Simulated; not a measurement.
# As2LaNi2, ωPBEh: a self-consistent calculation at fixed positions

Program: an electronic-structure code (development build), plane waves with its own PAW datasets. The cell is a known structure type with other elements put in, then strained and with its atoms displaced. It was generated, and needn't be a real material.

## Input

Lengths are in Å, energies in eV and positions fractional. Keys for the starting density, mixing and convergence are left out.

```yaml
crystal:
  lattice:
    - [0.025676, 4.156891, 0.090759]
    - [4.081491, 0.025676, -0.013972]
    - [2.070376, 1.9822, -4.955032]
  atoms:
    - { symbol: As, position: [0.370188, 0.354728, 0.255158], spin: 0.0 }
    - { symbol: As, position: [0.604508, 0.610026, 0.771132], spin: 0.0 }
    - { symbol: La, position: [0.999306, 0.007563, 0.989485], spin: 0.0 }
    - { symbol: Ni, position: [0.749357, 0.286265, 0.488511], spin: -2.0 }
    - { symbol: Ni, position: [0.260229, 0.759008, 0.508257], spin: 2.0 }
kpoints:
  mp_grid: { grid: [3, 3, 2], shift: [0, 0, 0] }
magnetization:
  spin_polarized: true
scf:
  occupations: { method: gaussian, width: 0.0131 }
hamiltonian:
  pseudopotentials: { kind: paw }
  xc: wpbeh
basis:
  ecutwfc: 420
```

## Result

The hybrid ran on the mesh above. Its free energy and density were then corrected to a 5×5×4 mesh, by adding the change that a PBE run showed between the two meshes.

- Free energy: -27644.5745 eV per cell, -5528.9149 eV per atom (its zero depends on the PAW datasets)
- Valence electrons: 77
- k-points at the start of the run: 10
- Spin: collinear
- Total spin moment of the cell: about -0.5 μB

Electrons near each atom are the smooth valence density's integral over a sphere (radii in Å: As 1.40, La 1.40, Ni 1.38). The spheres may overlap, only waves up to 11 Å⁻¹ are summed, and the values aren't ionic charges. The spin moments are the program's own, from other spheres that don't overlap.

| Atom | Electrons | Spin moment, μB |
|---|---|---|
| As 1 | 14.44 | -0.03 |
| As 2 | 14.40 | -0.03 |
| La 3 | 8.25 | -0.02 |
| Ni 4 | 17.86 | -0.19 |
| Ni 5 | 17.90 | -0.21 |

Long-wave Fourier components of the smooth valence density, as its integral over the cell times exp(-iG·r), in electrons:

| h k l | d, Å | Re | Im |
|---|---|---|---|
| 0 0 1 | 4.990 | -23.8 | 0.05 |
| 1 0 0 | 3.896 | -12.4 | -1.30 |
| 0 1 1 | 3.787 | -11.0 | -0.48 |
| 1 0 1 | 3.777 | -7.74 | 0.38 |
| 0 1 0 | 3.768 | -12.8 | -1.65 |
| 1 1 1 | 2.930 | -3.38 | 6.63 |
| 1 -1 0 | 2.893 | -3.42 | -3.44 |
| 1 0 -1 | 2.654 | 13.9 | 1.73 |
| 0 1 2 | 2.588 | 15.1 | -0.49 |
| 0 1 -1 | 2.569 | 18.6 | 1.46 |
| 1 1 0 | 2.555 | 28.2 | -4.36 |
| 1 0 2 | 2.543 | 10.7 | -0.61 |
| 1 -1 -1 | 2.542 | 29.8 | 2.62 |
| 1 1 2 | 2.499 | 28.3 | -3.50 |

This state isn't known to be the ground state.
